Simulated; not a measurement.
# O3LaV, r2SCANh: a self-consistent calculation at fixed positions

Program: an electronic-structure code (development build), plane waves with its own PAW datasets. The cell matches entry 4124856 of the Crystallography Open Database, at 1.040 times its volume per atom.

## Input

Lengths are in Å, energies in eV and positions fractional. Keys for the starting density, mixing and convergence are left out.

```yaml
crystal:
  lattice:
    - [3.961591, 0.0, 0.0]
    - [0.0, 3.961591, 0.0]
    - [0.0, 0.0, 3.961591]
  atoms:
    - { symbol: O, position: [0.5, 0.5, 0.0] }
    - { symbol: O, position: [0.0, 0.5, 0.5] }
    - { symbol: O, position: [0.5, 0.0, 0.5] }
    - { symbol: La, position: [0.0, 0.0, 0.0] }
    - { symbol: V, position: [0.5, 0.5, 0.5], spin: 2.0 }
kpoints:
  mp_grid: { grid: [3, 3, 3], shift: [0, 0, 0] }
magnetization:
  spin_polarized: true
scf:
  occupations: { method: fermi_dirac }
hamiltonian:
  pseudopotentials: { kind: paw }
  xc: r2scanh
basis:
  ecutwfc: 500
```

## Result

The hybrid ran on the mesh above. Its free energy and density were then corrected to a 5×5×5 mesh, by adding the change that an r2SCAN run showed between the two meshes.

- Free energy: -10894.6552 eV per cell, -2178.9310 eV per atom (its zero depends on the PAW datasets)
- Valence electrons: 42
- Spin: collinear
- Total spin moment of the cell: about 2.0 μB

Electrons near each atom are the smooth valence density's integral over a sphere (radii in Å: O 0.95, La 1.40, V 1.40). The spheres may overlap, only waves up to 11 Å⁻¹ are summed, and the values aren't ionic charges. The spin moments are the program's own, from other spheres that don't overlap.

| Atom | Electrons | Spin moment, μB |
|---|---|---|
| O 1 | 5.77 | 0.02 |
| O 2 | 5.77 | 0.02 |
| O 3 | 5.77 | 0.02 |
| La 4 | 7.98 | 0.03 |
| V 5 | 13.06 | 1.49 |

Long-wave Fourier components of the smooth valence density, as the integral over the cell of the density times exp(-iG·r), in electrons:

| h k l | d, Å | Re | Im |
|---|---|---|---|
| 0 0 1 | 3.962 | -9.16 | 0.00 |
| 0 1 0 | 3.962 | -9.16 | 0.00 |
| 1 0 0 | 3.962 | -9.16 | 0.00 |
| 0 1 1 | 2.801 | 7.05 | 0.00 |
| 0 1 -1 | 2.801 | 6.96 | 0.00 |
| 1 0 1 | 2.801 | 6.96 | 0.00 |
| 1 0 -1 | 2.801 | 7.05 | 0.00 |
| 1 1 0 | 2.801 | 6.96 | 0.00 |
| 1 -1 0 | 2.801 | 7.05 | 0.00 |
| 1 1 1 | 2.287 | 6.47 | 0.00 |
| 1 1 -1 | 2.287 | 6.47 | 0.00 |
| 1 -1 1 | 2.287 | 6.47 | 0.00 |
| 1 -1 -1 | 2.287 | 6.40 | 0.00 |
| 0 0 2 | 1.981 | 16.0 | 0.00 |

This state isn't known to be the ground state. The atoms' spin moments are those before the correction to the finer mesh. A hybrid can settle in a wrong state on a partly filled d or f shell, so these values are doubtful.
